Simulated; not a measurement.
# I2O8Cu4As2, a composed functional: a self-consistent calculation at fixed positions

Program: an electronic-structure code (development build), plane waves with its own PAW datasets. The cell is a known structure type with other elements put in, then strained and with its atoms displaced. It was generated, and needn't be a real material.

## Input

Lengths are in Å, energies in eV and positions fractional. Keys for the starting density, mixing and convergence are left out.

```yaml
crystal:
  lattice:
    - [7.416364, 0.059664, -0.014407]
    - [0.057165, 7.202638, -0.004008]
    - [-0.11422, -0.003833, 5.183573]
  atoms:
    - { symbol: I, position: [0.25676, 0.232688, 0.86282] }
    - { symbol: I, position: [0.752157, 0.728725, 0.172067] }
    - { symbol: O, position: [0.201759, 0.573152, 0.300193] }
    - { symbol: O, position: [0.824116, 0.033834, 0.698709] }
    - { symbol: O, position: [0.812345, 0.463485, 0.672416] }
    - { symbol: O, position: [0.222868, 0.944659, 0.302126] }
    - { symbol: Cu, position: [0.993768, 0.006115, 0.984251] }
    - { symbol: Cu, position: [0.013944, 0.499897, 0.011501] }
    - { symbol: O, position: [0.447681, 0.729873, 0.691304] }
    - { symbol: O, position: [0.543225, 0.24175, 0.330712] }
    - { symbol: O, position: [0.05962, 0.752632, 0.734274] }
    - { symbol: O, position: [0.962156, 0.267839, 0.244168] }
    - { symbol: Cu, position: [0.262626, 0.260019, 0.343964] }
    - { symbol: Cu, position: [0.725011, 0.748817, 0.648436] }
    - { symbol: As, position: [0.242341, 0.737261, 0.482253] }
    - { symbol: As, position: [0.734084, 0.250866, 0.45235] }
kpoints:
  mp_grid: { grid: [3, 3, 4], shift: [0.0, 0.0, 0.0] }
magnetization:
  spin_polarized: false
scf:
  occupations: { method: fermi_dirac, width: 0.0277 }
  lower_state_search: "off"
hamiltonian:
  pseudopotentials: { kind: paw }
  xc: { exchange: { slater: 0.34, rpw86: 0.66 }, correlation: lyp }
basis:
  ecutwfc: 420
```

## Result

- Free energy: -55558.9598 eV per cell, -3472.4350 eV per atom (its zero depends on the PAW datasets)
- Energy extrapolated to zero smearing: -55558.9340 eV per cell
- Valence electrons: 188
- k-points at the start of the run: 19
- Spin: not polarised

Electrons near each atom are the smooth valence density's integral over a sphere (radii in Å: I 1.40, O 0.95, Cu 1.40, As 1.40). The spheres may overlap, only waves up to 11 Å⁻¹ are summed, and the values aren't ionic charges.

| Atom | Electrons |
|---|---|
| I 1 | 15.12 |
| I 2 | 15.09 |
| O 3 | 5.92 |
| O 4 | 5.48 |
| O 5 | 5.47 |
| O 6 | 5.60 |
| Cu 7 | 18.36 |
| Cu 8 | 18.31 |
| O 9 | 5.54 |
| O 10 | 5.87 |
| O 11 | 5.51 |
| O 12 | 5.49 |
| Cu 13 | 18.34 |
| Cu 14 | 18.38 |
| As 15 | 16.16 |
| As 16 | 15.28 |

Long-wave Fourier components of the smooth valence density, as its integral over the cell times exp(-iG·r), in electrons:

| h k l | d, Å | Re | Im |
|---|---|---|---|
| 1 0 0 | 7.413 | 37.9 | -2.91 |
| 0 1 0 | 7.202 | -3.49 | 1.29 |
| 1 1 0 | 5.207 | -23.8 | 0.76 |
| 0 0 1 | 5.183 | -7.26 | -6.79 |
| 1 -1 0 | 5.125 | 23.0 | -0.32 |
| 1 0 -1 | 4.297 | 52.3 | -3.91 |
| 0 1 -1 | 4.209 | 24.0 | -10.5 |
| 0 1 1 | 4.205 | -19.3 | 1.73 |
| 1 0 1 | 4.201 | 20.1 | -3.17 |
| 2 0 0 | 3.707 | -43.4 | -3.38 |
| 1 1 -1 | 3.706 | -23.6 | -4.06 |
| 1 -1 -1 | 3.674 | 24.0 | -6.04 |
| 1 1 1 | 3.642 | -15.3 | -0.60 |
| 1 -1 1 | 3.616 | 15.3 | 10.2 |

This state isn't known to be the ground state.
